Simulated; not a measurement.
# P2Fe2Se6, PBE: a self-consistent calculation at fixed positions

Program: an electronic-structure code (development build), plane waves with its own PAW datasets. The cell is a known structure type with other elements put in, at an estimated volume. It was generated, and needn't be a real material.

## Input

Lengths are in Å, energies in eV and positions fractional. Keys for the starting density, mixing and convergence are left out.

```yaml
crystal:
  lattice:
    - [6.256957, 0.0, 0.0]
    - [3.128478, -5.419743, 0.0]
    - [2.111517, 0.0, -6.821232]
  atoms:
    - { symbol: P, position: [0.0571, 0.0, 0.8292] }
    - { symbol: P, position: [0.9429, 0.0, 0.1708] }
    - { symbol: Fe, position: [0.3328, 0.3344, 0.0] }
    - { symbol: Fe, position: [0.6672, 0.6656, 0.0] }
    - { symbol: Se, position: [0.7508, 0.0, 0.7526] }
    - { symbol: Se, position: [0.2492, 0.0, 0.2474] }
    - { symbol: Se, position: [0.414, 0.6682, 0.7521] }
    - { symbol: Se, position: [0.9178, 0.6682, 0.2479] }
    - { symbol: Se, position: [0.586, 0.3318, 0.2479] }
    - { symbol: Se, position: [0.0822, 0.3318, 0.7521] }
kpoints:
  mp_grid: { grid: [4, 4, 3], shift: [0.0, 0.5, 0.5] }
magnetization:
  spin_polarized: false
scf:
  occupations: { method: fermi_dirac, width: 0.0413 }
  lower_state_search: "off"
hamiltonian:
  pseudopotentials: { kind: paw }
  xc: pbe
basis:
  ecutwfc: 420
```

## Result

- Free energy: -43285.5987 eV per cell, -4328.5599 eV per atom (its zero depends on the PAW datasets)
- Energy extrapolated to zero smearing: -43285.5691 eV per cell
- Valence electrons: 138
- k-points at the start of the run: 16
- Spin: not polarised

Electrons near each atom are the smooth valence density's integral over a sphere (radii in Å: P 1.39, Fe 1.40, Se 1.40). The spheres may overlap, only waves up to 11 Å⁻¹ are summed, and the values aren't ionic charges.

| Atom | Electrons |
|---|---|
| P 1 | 5.26 |
| P 2 | 5.26 |
| Fe 3 | 15.23 |
| Fe 4 | 15.23 |
| Se 5 | 15.08 |
| Se 6 | 15.08 |
| Se 7 | 15.08 |
| Se 8 | 15.08 |
| Se 9 | 15.08 |
| Se 10 | 15.08 |

Long-wave Fourier components of the smooth valence density, as the integral over the cell of the density times exp(-iG·r), in electrons:

| h k l | d, Å | Re | Im |
|---|---|---|---|
| 0 0 1 | 6.821 | 34.8 | 0.00 |
| 0 1 0 | 5.420 | -6.89 | 0.00 |
| 1 0 0 | 5.234 | -7.12 | 0.00 |
| 1 1 0 | 5.234 | -7.12 | 0.00 |
| 1 0 1 | 4.795 | -8.62 | 0.00 |
| 1 1 1 | 4.795 | -8.62 | 0.00 |
| 0 1 1 | 4.243 | -10.6 | 0.00 |
| 0 1 -1 | 4.243 | -10.6 | 0.00 |
| 1 0 -1 | 3.714 | -12.1 | 0.00 |
| 1 1 -1 | 3.714 | -12.1 | 0.00 |
| 0 0 2 | 3.411 | -47.8 | 0.00 |
| 1 0 2 | 3.271 | -13.2 | 0.00 |
| 1 1 2 | 3.271 | -13.2 | 0.00 |
| 2 1 1 | 3.094 | 26.6 | 0.00 |

This state isn't known to be the ground state. Spin polarisation was switched off, and a magnetic state may lie much lower.
